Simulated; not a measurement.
# Cs2N2O6, PBE: a self-consistent calculation at fixed positions

Program: an electronic-structure code (development build), plane waves with its own PAW datasets. The cell is strained, with displaced atoms. It was generated, and needn't be a real material.

## Input

Lengths are in Å, energies in eV and positions fractional. Keys for the starting density, mixing and convergence are left out.

```yaml
crystal:
  lattice:
    - [5.862645, -0.102844, -0.056929]
    - [-0.090617, 5.095208, 0.064182]
    - [-0.048551, 0.062123, 4.906258]
  atoms:
    - { symbol: Cs, position: [0.010768, 0.493612, 0.575095] }
    - { symbol: Cs, position: [0.506909, 0.997574, 0.411029] }
    - { symbol: "N", position: [0.005284, 0.036245, 0.98771] }
    - { symbol: "N", position: [0.500408, 0.509034, 0.983531] }
    - { symbol: O, position: [0.192053, 0.984648, 0.861463] }
    - { symbol: O, position: [0.819033, 0.000298, 0.891156] }
    - { symbol: O, position: [0.68303, 0.511478, 0.110899] }
    - { symbol: O, position: [0.317669, 0.484063, 0.108968] }
    - { symbol: O, position: [0.993134, 0.989508, 0.239883] }
    - { symbol: O, position: [0.486836, 0.497369, 0.752956] }
kpoints:
  mp_grid: { grid: [3, 4, 4], shift: [0.5, 0.5, 0.5] }
magnetization:
  spin_polarized: false
scf:
  occupations: { method: fermi_dirac }
  lower_state_search: "off"
hamiltonian:
  pseudopotentials: { kind: paw }
  xc: pbe
basis:
  ecutwfc: 420
```

## Result

- Free energy: -15506.5984 eV per cell, -1550.6598 eV per atom (its zero depends on the PAW datasets)
- Energy extrapolated to zero smearing: -15506.5984 eV per cell
- Valence electrons: 64
- k-points at the start of the run: 24
- Spin: not polarised

Electrons near each atom are the smooth valence density's integral over a sphere (radii in Å: Cs 1.40, N 1.02, O 0.95). The spheres may overlap, only waves up to 11 Å⁻¹ are summed, and the values aren't ionic charges.

| Atom | Electrons |
|---|---|
| Cs 1 | 6.74 |
| Cs 2 | 6.73 |
| N 3 | 6.81 |
| N 4 | 7.38 |
| O 5 | 5.87 |
| O 6 | 6.13 |
| O 7 | 6.06 |
| O 8 | 6.03 |
| O 9 | 6.00 |
| O 10 | 6.30 |

Long-wave Fourier components of the smooth valence density, as the integral over the cell of the density times exp(-iG·r), in electrons:

| h k l | d, Å | Re | Im |
|---|---|---|---|
| 1 0 0 | 5.859 | -0.22 | -0.69 |
| 0 1 0 | 5.092 | -0.09 | -0.21 |
| 0 0 1 | 4.904 | 14.2 | 0.86 |
| 1 -1 0 | 3.912 | 16.3 | 1.47 |
| 1 0 -1 | 3.796 | -1.94 | 0.82 |
| 1 1 0 | 3.778 | 15.6 | 0.28 |
| 1 0 1 | 3.726 | 1.27 | 0.02 |
| 0 1 1 | 3.577 | -0.16 | -1.13 |
| 0 1 -1 | 3.489 | -0.45 | 0.51 |
| 1 -1 -1 | 3.106 | 17.2 | 0.56 |
| 1 -1 1 | 3.012 | 16.9 | 0.68 |
| 1 1 1 | 3.002 | 16.7 | 1.16 |
| 1 1 -1 | 2.984 | 15.4 | -1.91 |
| 2 0 0 | 2.929 | 7.81 | 0.69 |

This state isn't known to be the ground state.
